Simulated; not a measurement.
# Bi2ISmO4, revPBE: a self-consistent calculation at fixed positions

Program: an electronic-structure code (development build), plane waves with its own PAW datasets. The cell is a known structure type with other elements put in, at an estimated volume. It was generated, and needn't be a real material.

## Input

Lengths are in Å, energies in eV and positions fractional. Keys for the starting density, mixing and convergence are left out.

```yaml
crystal:
  lattice:
    - [3.887211, 0.0, 0.0]
    - [0.0, 3.887211, 0.0]
    - [0.0, 0.0, 9.516248]
  atoms:
    - { symbol: Bi, position: [0.5, 0.5, 0.7409] }
    - { symbol: Bi, position: [0.5, 0.5, 0.2591] }
    - { symbol: I, position: [0.0, 0.0, 0.5] }
    - { symbol: Sm, position: [0.0, 0.0, 0.0] }
    - { symbol: O, position: [0.5, 0.0, 0.857] }
    - { symbol: O, position: [0.0, 0.5, 0.857] }
    - { symbol: O, position: [0.5, 0.0, 0.143] }
    - { symbol: O, position: [0.0, 0.5, 0.143] }
kpoints:
  mp_grid: { grid: [5, 5, 2], shift: [0.0, 0.0, 0.5] }
magnetization:
  spin_polarized: false
scf:
  occupations: { method: fermi_dirac, width: 0.0293 }
  lower_state_search: "off"
hamiltonian:
  pseudopotentials: { kind: paw }
  xc: revpbe
basis:
  ecutwfc: 420
```

## Result

- Free energy: -42860.7532 eV per cell, -5357.5941 eV per atom (its zero depends on the PAW datasets)
- Energy extrapolated to zero smearing: -42860.7059 eV per cell
- Valence electrons: 87
- k-points at the start of the run: 6
- Spin: not polarised

Electrons near each atom are the smooth valence density's integral over a sphere (radii in Å: Bi 1.40, I 1.40, Sm 1.40, O 0.95). The spheres may overlap, only waves up to 11 Å⁻¹ are summed, and the values aren't ionic charges.

| Atom | Electrons |
|---|---|
| Bi 1 | 12.75 |
| Bi 2 | 12.75 |
| I 3 | 15.14 |
| Sm 4 | 13.82 |
| O 5 | 5.71 |
| O 6 | 5.71 |
| O 7 | 5.71 |
| O 8 | 5.71 |

Long-wave Fourier components of the smooth valence density, as its integral over the cell times exp(-iG·r), in electrons:

| h k l | d, Å | Re | Im |
|---|---|---|---|
| 0 0 1 | 9.516 | 11.8 | 0.00 |
| 0 0 2 | 4.758 | -1.30 | 0.00 |
| 0 1 0 | 3.887 | 3.43 | 0.00 |
| 1 0 0 | 3.887 | 3.43 | 0.00 |
| 0 1 1 | 3.599 | -0.31 | 0.00 |
| 0 1 -1 | 3.599 | -0.31 | 0.00 |
| 1 0 1 | 3.599 | -0.31 | 0.00 |
| 1 0 -1 | 3.599 | -0.31 | 0.00 |
| 0 0 3 | 3.172 | -15.5 | 0.00 |
| 0 1 2 | 3.010 | 34.6 | 0.00 |
| 0 1 -2 | 3.010 | 34.6 | 0.00 |
| 1 0 2 | 3.010 | 34.6 | 0.00 |
| 1 0 -2 | 3.010 | 34.6 | 0.00 |
| 1 1 0 | 2.749 | 14.4 | 0.00 |

A later search on this cell and these settings reached a state 5.0 meV per atom lower, so the state above isn't the ground state.
